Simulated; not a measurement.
# BrTe2NLi6S, r2SCAN with spin-orbit coupling: a self-consistent calculation at fixed positions

Program: an electronic-structure code (development build), plane waves with its own PAW datasets. The cell is a crystal's, with a point defect. It was generated, and needn't be a real material.

## Input

Lengths are in Å, energies in eV and positions fractional. Keys for the starting density, mixing and convergence are left out.

```yaml
crystal:
  lattice:
    - [-0.037157, 4.68154, 4.71987]
    - [4.65975, 0.050556, 4.632157]
    - [4.770281, 4.704357, -0.059974]
  atoms:
    - { symbol: Br, position: [0.019259, 0.987626, 0.007729] }
    - { symbol: Te, position: [0.737811, 0.772423, 0.741956] }
    - { symbol: Te, position: [0.275896, 0.237322, 0.235485] }
    - { symbol: "N", position: [0.471336, 0.516528, 0.518722] }
    - { symbol: Li, position: [0.697628, 0.335669, 0.685822] }
    - { symbol: Li, position: [0.68293, 0.295665, 0.312101] }
    - { symbol: Li, position: [0.334601, 0.675132, 0.306459] }
    - { symbol: Li, position: [0.312331, 0.674605, 0.685107] }
    - { symbol: Li, position: [0.672217, 0.702558, 0.323764] }
    - { symbol: Li, position: [0.309452, 0.308463, 0.691568] }
    - { symbol: S, position: [0.007033, 0.384024, 0.986201] }
kpoints:
  mp_grid: { grid: [4, 4, 3], shift: [0.0, 0.5, 0.0] }
magnetization:
  noncollinear: true
  spin_orbit: true
scf:
  occupations: { method: fermi_dirac }
hamiltonian:
  pseudopotentials: { kind: paw_fr }
  xc: r2scan
basis:
  ecutwfc: 500
```

## Result

- Free energy: -19282.4234 eV per cell, -1752.9476 eV per atom (its zero depends on the PAW datasets)
- Energy extrapolated to zero smearing: -19282.4005 eV per cell
- Valence electrons: 68
- k-points at the start of the run: 24
- Spin: spinor wavefunctions, with every site's spin moment under 0.01 μB

Electrons near each atom are the smooth valence density's integral over a sphere (radii in Å: Br 1.40, Te 1.40, N 1.02, Li 1.40, S 1.32). The spheres may overlap, only waves up to 11 Å⁻¹ are summed, and the values aren't ionic charges.

| Atom | Electrons |
|---|---|
| Br 1 | 6.12 |
| Te 2 | 14.11 |
| Te 3 | 14.10 |
| N 4 | 5.09 |
| Li 5 | 3.03 |
| Li 6 | 3.04 |
| Li 7 | 3.62 |
| Li 8 | 4.10 |
| Li 9 | 3.13 |
| Li 10 | 3.82 |
| S 11 | 5.39 |

Long-wave Fourier components of the smooth valence density, as its integral over the cell times exp(-iG·r), in electrons:

| h k l | d, Å | Re | Im |
|---|---|---|---|
| 0 0 1 | 5.503 | 0.13 | 0.80 |
| 1 0 0 | 5.468 | -3.93 | -1.58 |
| 1 1 1 | 5.412 | -8.02 | -3.56 |
| 0 1 0 | 5.334 | -5.72 | -2.25 |
| 0 1 1 | 4.731 | -12.5 | -5.79 |
| 1 1 0 | 4.704 | -13.0 | -0.86 |
| 1 0 1 | 4.667 | -5.36 | -0.66 |
| 1 0 -1 | 3.389 | 29.2 | -2.50 |
| 1 1 2 | 3.349 | 24.2 | -2.44 |
| 2 1 1 | 3.324 | 23.9 | -2.12 |
| 0 1 -1 | 3.303 | 23.9 | -2.97 |
| 1 -1 0 | 3.297 | 23.8 | 3.09 |
| 1 2 1 | 3.285 | 25.6 | 0.83 |
| 0 1 2 | 2.884 | -4.14 | -0.30 |

This state isn't known to be the ground state.
